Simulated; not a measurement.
# Ca4Zn4As6, a composed functional: a self-consistent calculation at fixed positions

Program: an electronic-structure code (development build), plane waves with its own PAW datasets. The cell is a known structure type with other elements put in, then strained and with its atoms displaced. It was generated, and needn't be a real material.

## Input

Lengths are in Å, energies in eV and positions fractional. Keys for the starting density, mixing and convergence are left out.

```yaml
crystal:
  lattice:
    - [0.017081, 4.199125, 0.067818]
    - [7.65601, -2.067384, -0.062258]
    - [-0.866741, 1.943701, -9.104155]
  atoms:
    - { symbol: Ca, position: [0.275589, 0.870849, 0.338294] }
    - { symbol: Ca, position: [0.735273, 0.129547, 0.666716] }
    - { symbol: Ca, position: [0.382963, 0.732696, 0.94323] }
    - { symbol: Ca, position: [0.604145, 0.258232, 0.052194] }
    - { symbol: Zn, position: [0.03961, 0.769691, 0.68511] }
    - { symbol: Zn, position: [0.952557, 0.236706, 0.311746] }
    - { symbol: Zn, position: [0.414825, 0.465148, 0.653879] }
    - { symbol: Zn, position: [0.598796, 0.526328, 0.341588] }
    - { symbol: As, position: [0.084441, 0.025879, 0.871731] }
    - { symbol: As, position: [0.934341, 0.960671, 0.120599] }
    - { symbol: As, position: [0.154126, 0.507524, 0.205959] }
    - { symbol: As, position: [0.830921, 0.491802, 0.798174] }
    - { symbol: As, position: [0.3907, 0.232549, 0.464016] }
    - { symbol: As, position: [0.607975, 0.761695, 0.534504] }
kpoints:
  mp_grid: { grid: [5, 3, 2], shift: [0.5, 0.5, 0.0] }
magnetization:
  spin_polarized: false
scf:
  occupations: { method: fermi_dirac }
  lower_state_search: "off"
hamiltonian:
  pseudopotentials: { kind: paw }
  xc: { exchange: { slater: 0.29, rpw86: 0.71 }, correlation: pbesol }
basis:
  ecutwfc: 420
```

## Result

- Free energy: -49632.1052 eV per cell, -3545.1504 eV per atom (its zero depends on the PAW datasets)
- Energy extrapolated to zero smearing: -49632.1025 eV per cell
- Valence electrons: 178
- k-points at the start of the run: 16
- Spin: not polarised

Electrons near each atom are the smooth valence density's integral over a sphere (radii in Å: Ca 1.40, Zn 1.40, As 1.40). The spheres may overlap, only waves up to 11 Å⁻¹ are summed, and the values aren't ionic charges.

| Atom | Electrons |
|---|---|
| Ca 1 | 8.53 |
| Ca 2 | 8.53 |
| Ca 3 | 8.47 |
| Ca 4 | 8.46 |
| Zn 5 | 11.48 |
| Zn 6 | 11.45 |
| Zn 7 | 11.48 |
| Zn 8 | 11.49 |
| As 9 | 14.26 |
| As 10 | 14.21 |
| As 11 | 14.31 |
| As 12 | 14.30 |
| As 13 | 14.35 |
| As 14 | 14.34 |

Long-wave Fourier components of the smooth valence density, as its integral over the cell times exp(-iG·r), in electrons:

| h k l | d, Å | Re | Im |
|---|---|---|---|
| 0 0 1 | 9.138 | -13.2 | 0.39 |
| 0 1 0 | 7.632 | -6.99 | 0.46 |
| 0 1 -1 | 6.141 | 24.7 | -0.44 |
| 0 1 1 | 5.611 | 0.06 | 1.81 |
| 0 0 2 | 4.569 | -15.5 | 0.82 |
| 0 1 -2 | 4.088 | 14.2 | 1.24 |
| 1 0 0 | 4.004 | 5.29 | 0.04 |
| 1 -1 0 | 3.953 | 17.8 | -4.19 |
| 1 -1 1 | 3.940 | 8.47 | 0.71 |
| 1 0 1 | 3.910 | 18.8 | -1.62 |
| 0 2 0 | 3.816 | 6.65 | 1.99 |
| 0 1 2 | 3.771 | 30.2 | 0.39 |
| 0 2 -1 | 3.642 | 22.9 | 0.00 |
| 1 0 -1 | 3.465 | 36.7 | 0.00 |

This state isn't known to be the ground state.
